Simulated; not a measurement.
# Li2Ta2O6, revPBE: a self-consistent calculation at fixed positions

Program: an electronic-structure code (development build), plane waves with its own PAW datasets. The cell is strained, with displaced atoms. It was generated, and needn't be a real material.

## Input

Lengths are in Å, energies in eV and positions fractional. Keys for the starting density, mixing and convergence are left out.

```yaml
crystal:
  lattice:
    - [2.551812, 4.470913, 0.00459]
    - [-2.588606, 4.492156, -0.055068]
    - [0.065445, -3.013669, 4.567344]
  atoms:
    - { symbol: Li, position: [0.282391, 0.275893, 0.842162] }
    - { symbol: Li, position: [0.780691, 0.78123, 0.338826] }
    - { symbol: Ta, position: [0.988831, 0.997228, 0.993695] }
    - { symbol: Ta, position: [0.493613, 0.505669, 0.503257] }
    - { symbol: O, position: [0.124588, 0.35828, 0.210906] }
    - { symbol: O, position: [0.738244, 0.112511, 0.209488] }
    - { symbol: O, position: [0.357967, 0.729852, 0.20364] }
    - { symbol: O, position: [0.212217, 0.869774, 0.703161] }
    - { symbol: O, position: [0.86239, 0.625464, 0.715379] }
    - { symbol: O, position: [0.624917, 0.220917, 0.713832] }
kpoints:
  mp_grid: { grid: [4, 4, 4], shift: [0.0, 0.5, 0.5] }
magnetization:
  spin_polarized: false
scf:
  occupations: { method: fermi_dirac }
  lower_state_search: "off"
hamiltonian:
  pseudopotentials: { kind: paw }
  xc: revpbe
basis:
  ecutwfc: 420
```

## Result

- Free energy: -23716.8032 eV per cell, -2371.6803 eV per atom (its zero depends on the PAW datasets)
- Energy extrapolated to zero smearing: -23716.8032 eV per cell
- Valence electrons: 68
- k-points at the start of the run: 32
- Spin: not polarised

Electrons near each atom are the smooth valence density's integral over a sphere (radii in Å: Li 1.40, Ta 1.40, O 0.95). The spheres may overlap, only waves up to 11 Å⁻¹ are summed, and the values aren't ionic charges.

| Atom | Electrons |
|---|---|
| Li 1 | 3.23 |
| Li 2 | 3.23 |
| Ta 3 | 12.22 |
| Ta 4 | 11.82 |
| O 5 | 5.82 |
| O 6 | 5.86 |
| O 7 | 5.80 |
| O 8 | 5.84 |
| O 9 | 5.84 |
| O 10 | 5.81 |

Long-wave Fourier components of the smooth valence density, as its integral over the cell times exp(-iG·r), in electrons:

| h k l | d, Å | Re | Im |
|---|---|---|---|
| 0 0 1 | 4.549 | 0.34 | 0.55 |
| 1 1 -1 | 4.272 | 0.31 | 0.25 |
| 1 0 0 | 4.243 | 0.96 | 0.29 |
| 0 1 0 | 4.219 | 0.97 | 0.56 |
| 0 1 -1 | 3.787 | 16.0 | -3.65 |
| 1 1 0 | 3.727 | 16.4 | 4.42 |
| 1 0 -1 | 3.699 | 16.3 | -2.47 |
| 1 1 -2 | 2.729 | 10.7 | 3.53 |
| 1 0 1 | 2.725 | 9.51 | -1.90 |
| 0 1 1 | 2.680 | 9.76 | -2.75 |
| 1 2 -1 | 2.592 | 2.71 | 0.30 |
| 2 1 -1 | 2.574 | 2.10 | 0.97 |
| 1 -1 0 | 2.570 | 3.54 | 0.73 |
| 0 1 -2 | 2.357 | -0.95 | 0.42 |

This state isn't known to be the ground state.
